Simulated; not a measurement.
# Sn2Y2Au2Li2S2H2, PBE: a self-consistent calculation at fixed positions

Program: an electronic-structure code (development build), plane waves with its own PAW datasets. The cell is a stack of two films. It was generated, and needn't be a real material.

## Input

Lengths are in Å, energies in eV and positions fractional. Keys for the starting density, mixing and convergence are left out.

```yaml
crystal:
  lattice:
    - [4.425105, -0.00477, 0.004546]
    - [-0.045992, 7.627887, 0.016486]
    - [0.008491, 0.018022, 8.293783]
  atoms:
    - { symbol: Sn, position: [0.750963, 0.858172, 0.100246] }
    - { symbol: Sn, position: [0.726996, 0.345502, 0.441672] }
    - { symbol: "Y", position: [0.18744, 0.632945, 0.257609] }
    - { symbol: "Y", position: [0.282467, 0.112377, 0.269007] }
    - { symbol: Au, position: [0.743971, 0.453287, 0.091022] }
    - { symbol: Au, position: [0.700588, 0.948554, 0.448769] }
    - { symbol: Li, position: [0.233543, 0.400047, 0.683403] }
    - { symbol: Li, position: [0.263336, 0.02815, 0.864126] }
    - { symbol: S, position: [0.245335, 0.715533, 0.758003] }
    - { symbol: S, position: [0.733645, 0.190863, 0.762233] }
    - { symbol: H, position: [0.749912, 0.090999, 0.628686] }
    - { symbol: H, position: [0.876849, 0.704915, 0.75189] }
kpoints:
  mp_grid: { grid: [4, 3, 2], shift: [0.5, 0.0, 0.5] }
magnetization:
  spin_polarized: false
scf:
  occupations: { method: fermi_dirac }
  lower_state_search: "off"
hamiltonian:
  pseudopotentials: { kind: paw }
  xc: pbe
basis:
  ecutwfc: 420
```

## Result

- Free energy: -48292.4611 eV per cell, -4024.3718 eV per atom (its zero depends on the PAW datasets)
- Energy extrapolated to zero smearing: -48292.3681 eV per cell
- Valence electrons: 108
- k-points at the start of the run: 12
- Spin: not polarised

Electrons near each atom are the smooth valence density's integral over a sphere (radii in Å: Sn 1.40, Y 1.40, Au 1.40, Li 1.40, S 1.32, H 0.66). The spheres may overlap, only waves up to 11 Å⁻¹ are summed, and the values aren't ionic charges.

| Atom | Electrons |
|---|---|
| Sn 1 | 12.28 |
| Sn 2 | 12.25 |
| Y 3 | 8.82 |
| Y 4 | 8.86 |
| Au 5 | 17.77 |
| Au 6 | 17.86 |
| Li 7 | 2.53 |
| Li 8 | 2.54 |
| S 9 | 5.17 |
| S 10 | 5.46 |
| H 11 | 0.81 |
| H 12 | 0.55 |

Long-wave Fourier components of the smooth valence density, as its integral over the cell times exp(-iG·r), in electrons:

| h k l | d, Å | Re | Im |
|---|---|---|---|
| 0 0 1 | 8.294 | -4.39 | -29.9 |
| 0 1 0 | 7.628 | 3.25 | -0.57 |
| 0 1 1 | 5.627 | -11.6 | 10.3 |
| 0 1 -1 | 5.602 | -17.0 | 6.58 |
| 1 0 0 | 4.425 | -5.02 | 33.3 |
| 0 0 2 | 4.147 | 4.17 | -4.33 |
| 1 0 1 | 3.908 | 16.1 | -0.57 |
| 1 0 -1 | 3.901 | -6.26 | -3.07 |
| 1 -1 0 | 3.839 | -12.2 | -2.33 |
| 1 1 0 | 3.816 | -0.21 | 4.94 |
| 0 2 0 | 3.814 | 13.9 | 18.0 |
| 0 1 2 | 3.650 | 8.80 | 11.4 |
| 0 1 -2 | 3.637 | -3.38 | -16.1 |
| 1 -1 -1 | 3.485 | 14.7 | -12.0 |

This state isn't known to be the ground state.
